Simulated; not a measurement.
# PC2O2NH6, a composed functional: a self-consistent calculation at fixed positions

Program: an electronic-structure code (development build), plane waves with its own PAW datasets. The system is an isolated atom, molecule or cluster in a periodic box.

## Input

Lengths are in Å, energies in eV and positions fractional. Keys for the starting density, mixing and convergence are left out.

```yaml
crystal:
  lattice:
    - [14.041417, 0.0, 0.0]
    - [0.0, 14.87439, 0.0]
    - [0.0, 0.0, 15.748359]
  atoms:
    - { symbol: P, position: [0.505385927, 0.580372456, 0.504678845] }
    - { symbol: C, position: [0.51616214, 0.536089227, 0.402506016] }
    - { symbol: O, position: [0.585049264, 0.464674536, 0.409780791] }
    - { symbol: "N", position: [0.541754823, 0.394437005, 0.44547269] }
    - { symbol: O, position: [0.555087799, 0.415181983, 0.538009903] }
    - { symbol: C, position: [0.487990917, 0.475079099, 0.557934647] }
    - { symbol: H, position: [0.414950736, 0.60828671, 0.511440279] }
    - { symbol: H, position: [0.54639849, 0.590725753, 0.369974814] }
    - { symbol: H, position: [0.450020786, 0.520266576, 0.379208693] }
    - { symbol: H, position: [0.464129805, 0.39171329, 0.440463313] }
    - { symbol: H, position: [0.491258649, 0.479514931, 0.630025186] }
    - { symbol: H, position: [0.41855034, 0.447155438, 0.554641675] }
kpoints:
  mp_grid: { grid: [1, 1, 1], shift: [0.0, 0.0, 0.0] }
magnetization:
  spin_polarized: false
scf:
  occupations: { method: fermi_dirac }
  lower_state_search: "off"
hamiltonian:
  pseudopotentials: { kind: paw }
  xc: { exchange: r2scan, correlation: pbe }
basis:
  ecutwfc: 500
```

## Result

- Free energy: -2874.7996 eV per cell, -239.5666 eV per atom (its zero depends on the PAW datasets)
- Energy extrapolated to zero smearing: -2874.7996 eV per cell
- Valence electrons: 36
- k-points at the start of the run: 1
- Spin: not polarised

Electrons near each atom are the smooth valence density's integral over a sphere (radii in Å: P 1.39, C 1.06, O 0.95, N 1.02, H 0.66). The spheres may overlap, only waves up to 11 Å⁻¹ are summed, and the values aren't ionic charges.

| Atom | Electrons |
|---|---|
| P 1 | 5.64 |
| C 2 | 4.89 |
| O 3 | 6.05 |
| N 4 | 5.52 |
| O 5 | 5.99 |
| C 6 | 5.01 |
| H 7 | 0.82 |
| H 8 | 0.94 |
| H 9 | 0.97 |
| H 10 | 0.86 |
| H 11 | 0.84 |
| H 12 | 0.94 |

Long-wave Fourier components of the smooth valence density, as its integral over the cell times exp(-iG·r), in electrons:

| h k l | d, Å | Re | Im |
|---|---|---|---|
| 0 0 1 | 15.748 | -32.0 | -4.70 |
| 0 1 0 | 14.874 | -31.8 | -4.60 |
| 1 0 0 | 14.041 | -33.3 | 5.58 |
| 0 1 1 | 10.814 | 28.1 | 8.56 |
| 0 1 -1 | 10.814 | 28.1 | 0.07 |
| 1 0 1 | 10.480 | 31.7 | -0.70 |
| 1 0 -1 | 10.480 | 27.6 | -9.06 |
| 1 1 0 | 10.211 | 31.6 | -0.75 |
| 1 -1 0 | 10.211 | 27.2 | -9.09 |
| 1 1 1 | 8.567 | -30.0 | -3.68 |
| 1 1 -1 | 8.567 | -26.1 | 4.38 |
| 1 -1 1 | 8.567 | -25.8 | 4.76 |
| 1 -1 -1 | 8.567 | -22.1 | 11.7 |
| 0 0 2 | 7.874 | 21.8 | 6.94 |

This state isn't known to be the ground state.
